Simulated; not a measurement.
# Br4Re2, PBE with spin-orbit coupling: a self-consistent calculation at fixed positions

Program: an electronic-structure code (development build), plane waves with its own PAW datasets. The cell is a known structure type with other elements put in, at an estimated volume. It was generated, and needn't be a real material.

## Input

Lengths are in Å, energies in eV and positions fractional. Keys for the starting density, mixing and convergence are left out.

```yaml
crystal:
  lattice:
    - [0.0, 0.0, 5.69525885]
    - [5.72197288, 0.0, 0.0]
    - [2.86098644, 5.34540538, -2.84762993]
  atoms:
    - { symbol: Br, position: [0.11501, 0.09919, 0.23002] }
    - { symbol: Br, position: [0.88499, 0.90081, 0.76998] }
    - { symbol: Br, position: [0.38499, 0.32921, 0.76998] }
    - { symbol: Br, position: [0.61501, 0.67079, 0.23002] }
    - { symbol: Re, position: [0.25, 0.0, 0.0], spin: 2, spin_axis: [0.42712, 0.79802, -0.42513] }
    - { symbol: Re, position: [0.75, 0.0, 0.0], spin: 2, spin_axis: [0.42712, 0.79802, -0.42513] }
kpoints:
  mp_grid: { grid: [4, 4, 4], shift: [0.0, 0.0, 0.0] }
magnetization:
  noncollinear: true
  spin_orbit: true
scf:
  occupations: { method: fermi_dirac }
hamiltonian:
  pseudopotentials: { kind: paw_fr }
  xc: pbe
basis:
  ecutwfc: 420
```

## Result

- Free energy: -32918.3201 eV per cell, -5486.3867 eV per atom (its zero depends on the PAW datasets)
- Energy extrapolated to zero smearing: -32918.2655 eV per cell
- Valence electrons: 58
- k-points at the start of the run: 36
- Spin: spinor wavefunctions, with every site's spin moment under 0.01 μB

Electrons near each atom are the smooth valence density's integral over a sphere (radii in Å: Br 1.40, Re 1.40). The spheres may overlap, only waves up to 11 Å⁻¹ are summed, and the values aren't ionic charges.

| Atom | Electrons |
|---|---|
| Br 1 | 6.62 |
| Br 2 | 6.62 |
| Br 3 | 6.62 |
| Br 4 | 6.62 |
| Re 5 | 14.44 |
| Re 6 | 14.44 |

Long-wave Fourier components of the smooth valence density, as its integral over the cell times exp(-iG·r), in electrons:

| h k l | d, Å | Re | Im |
|---|---|---|---|
| 0 0 1 | 5.345 | 27.1 | 0.00 |
| 0 1 0 | 5.045 | 27.2 | 0.00 |
| 0 1 1 | 5.045 | 27.2 | 0.00 |
| 1 1 -1 | 3.221 | 12.2 | 0.00 |
| 1 -1 -2 | 3.221 | -12.2 | 0.00 |
| 1 1 1 | 3.221 | -12.2 | 0.00 |
| 1 -1 0 | 3.221 | 12.2 | 0.00 |
| 0 1 2 | 3.025 | 15.2 | 0.00 |
| 0 1 -1 | 3.025 | 15.2 | 0.00 |
| 0 2 1 | 2.861 | 6.55 | 0.00 |
| 2 0 -1 | 2.848 | -5.53 | 0.00 |
| 0 0 2 | 2.673 | 5.99 | 0.00 |
| 0 2 0 | 2.522 | 12.6 | 0.00 |
| 0 2 2 | 2.522 | 12.6 | 0.00 |

This state isn't known to be the ground state.
